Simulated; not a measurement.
# Na2TeC2, r2SCAN with spin-orbit coupling: a self-consistent calculation at fixed positions

Program: an electronic-structure code (development build), plane waves with its own PAW datasets. The cell is strained, with displaced atoms. It was generated, and needn't be a real material.

## Input

Lengths are in Å, energies in eV and positions fractional. Keys for the starting density, mixing and convergence are left out.

```yaml
crystal:
  lattice:
    - [-2.951861, 2.92907, 2.989849]
    - [3.003944, -2.946249, 3.059096]
    - [2.96341, 2.957798, -3.007024]
  atoms:
    - { symbol: Na, position: [0.733038, 0.227462, 0.470143] }
    - { symbol: Na, position: [0.237431, 0.747149, 0.49377] }
    - { symbol: Te, position: [0.481127, 0.497434, 0.994597] }
    - { symbol: C, position: [0.866921, 0.881566, 0.005332] }
    - { symbol: C, position: [0.092292, 0.090865, 0.012753] }
kpoints:
  mp_grid: { grid: [4, 4, 4], shift: [0.5, 0.5, 0.0] }
magnetization:
  noncollinear: true
  spin_orbit: true
scf:
  occupations: { method: fermi_dirac }
hamiltonian:
  pseudopotentials: { kind: paw_fr }
  xc: r2scan
basis:
  ecutwfc: 500
```

## Result

- Free energy: -10462.7059 eV per cell, -2092.5412 eV per atom (its zero depends on the PAW datasets)
- Energy extrapolated to zero smearing: -10462.7059 eV per cell
- Valence electrons: 42
- k-points at the start of the run: 32
- Spin: spinor wavefunctions, with every site's spin moment under 0.01 μB

Electrons near each atom are the smooth valence density's integral over a sphere (radii in Å: Na 1.40, Te 1.40, C 1.06). The spheres may overlap, only waves up to 11 Å⁻¹ are summed, and the values aren't ionic charges.

| Atom | Electrons |
|---|---|
| Na 1 | 8.17 |
| Na 2 | 8.16 |
| Te 3 | 14.12 |
| C 4 | 4.11 |
| C 5 | 4.06 |

Long-wave Fourier components of the smooth valence density, as its integral over the cell times exp(-iG·r), in electrons:

| h k l | d, Å | Re | Im |
|---|---|---|---|
| 0 1 0 | 4.285 | -6.20 | 0.29 |
| 0 1 -1 | 4.231 | -6.82 | 0.90 |
| 1 0 -1 | 4.211 | -8.08 | -0.13 |
| 1 0 0 | 4.206 | -7.39 | -0.85 |
| 0 0 1 | 4.199 | 3.41 | -1.65 |
| 1 -1 0 | 4.182 | 3.20 | 1.28 |
| 1 1 -1 | 3.024 | -2.55 | 0.52 |
| 1 -1 -1 | 2.983 | 26.8 | -0.24 |
| 1 -1 1 | 2.943 | 26.5 | 2.81 |
| 0 2 -1 | 2.470 | 21.0 | 0.78 |
| 1 1 0 | 2.463 | 20.4 | 3.30 |
| 0 1 1 | 2.451 | -6.42 | -0.62 |
| 1 -2 0 | 2.449 | -5.95 | -0.69 |
| 1 1 -2 | 2.445 | 20.6 | 0.15 |

This state isn't known to be the ground state.
